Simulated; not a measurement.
# Pb2Ti2O6, r2SCAN: a self-consistent calculation at fixed positions

Program: an electronic-structure code (development build), plane waves with its own PAW datasets. The cell matches entry 9011193 of the Crystallography Open Database, at 0.986 times its volume per atom.

## Input

Lengths are in Å, energies in eV and positions fractional. Keys for the starting density, mixing and convergence are left out.

```yaml
crystal:
  lattice:
    - [3.95136951, 3.95136951, 0.0]
    - [3.95136951, -3.95136951, 0.0]
    - [0.0, 0.0, 3.95136951]
  atoms:
    - { symbol: Pb, position: [0.0, 0.0, 0.0] }
    - { symbol: Pb, position: [0.5, 0.5, 0.0] }
    - { symbol: Ti, position: [0.0, 0.5, 0.5] }
    - { symbol: Ti, position: [0.5, 0.0, 0.5] }
    - { symbol: O, position: [0.0, 0.5, 0.0] }
    - { symbol: O, position: [0.5, 0.0, 0.0] }
    - { symbol: O, position: [0.25, 0.25, 0.5] }
    - { symbol: O, position: [0.75, 0.75, 0.5] }
    - { symbol: O, position: [0.25, 0.75, 0.5] }
    - { symbol: O, position: [0.75, 0.25, 0.5] }
kpoints:
  mp_grid: { grid: [3, 3, 5], shift: [0.5, 0.5, 0.0] }
magnetization:
  spin_polarized: true
scf:
  occupations: { method: cold, width: 0.2305 }
hamiltonian:
  pseudopotentials: { kind: paw }
  xc: r2scan
basis:
  ecutwfc: 500
```

## Result

- Free energy: -32271.5099 eV per cell, -3227.1510 eV per atom (its zero depends on the PAW datasets)
- Energy extrapolated to zero smearing: -32271.5099 eV per cell
- Valence electrons: 88
- k-points at the start of the run: 9
- Spin: collinear, with every site's spin moment under 0.01 μB

Electrons near each atom are the smooth valence density's integral over a sphere (radii in Å: Pb 1.40, Ti 1.40, O 0.95). The spheres may overlap, only waves up to 11 Å⁻¹ are summed, and the values aren't ionic charges.

| Atom | Electrons |
|---|---|
| Pb 1 | 11.76 |
| Pb 2 | 11.76 |
| Ti 3 | 11.79 |
| Ti 4 | 11.79 |
| O 5 | 5.73 |
| O 6 | 5.73 |
| O 7 | 5.73 |
| O 8 | 5.73 |
| O 9 | 5.73 |
| O 10 | 5.73 |

Long-wave Fourier components of the smooth valence density, as its integral over the cell times exp(-iG·r), in electrons:

| h k l | d, Å | Re | Im |
|---|---|---|---|
| 0 0 1 | 3.951 | -8.69 | 0.00 |
| 1 1 0 | 3.951 | -8.70 | 0.00 |
| 1 -1 0 | 3.951 | -8.70 | 0.00 |
| 0 2 0 | 2.794 | 18.6 | 0.00 |
| 1 1 1 | 2.794 | 18.6 | 0.00 |
| 1 1 -1 | 2.794 | 18.6 | 0.00 |
| 1 -1 1 | 2.794 | 18.6 | 0.00 |
| 1 -1 -1 | 2.794 | 18.6 | 0.00 |
| 2 0 0 | 2.794 | 18.6 | 0.00 |
| 0 2 1 | 2.281 | 21.1 | 0.00 |
| 0 2 -1 | 2.281 | 21.1 | 0.00 |
| 2 0 1 | 2.281 | 21.1 | 0.00 |
| 2 0 -1 | 2.281 | 21.1 | 0.00 |
| 0 0 2 | 1.976 | 35.8 | 0.00 |

This state isn't known to be the ground state.
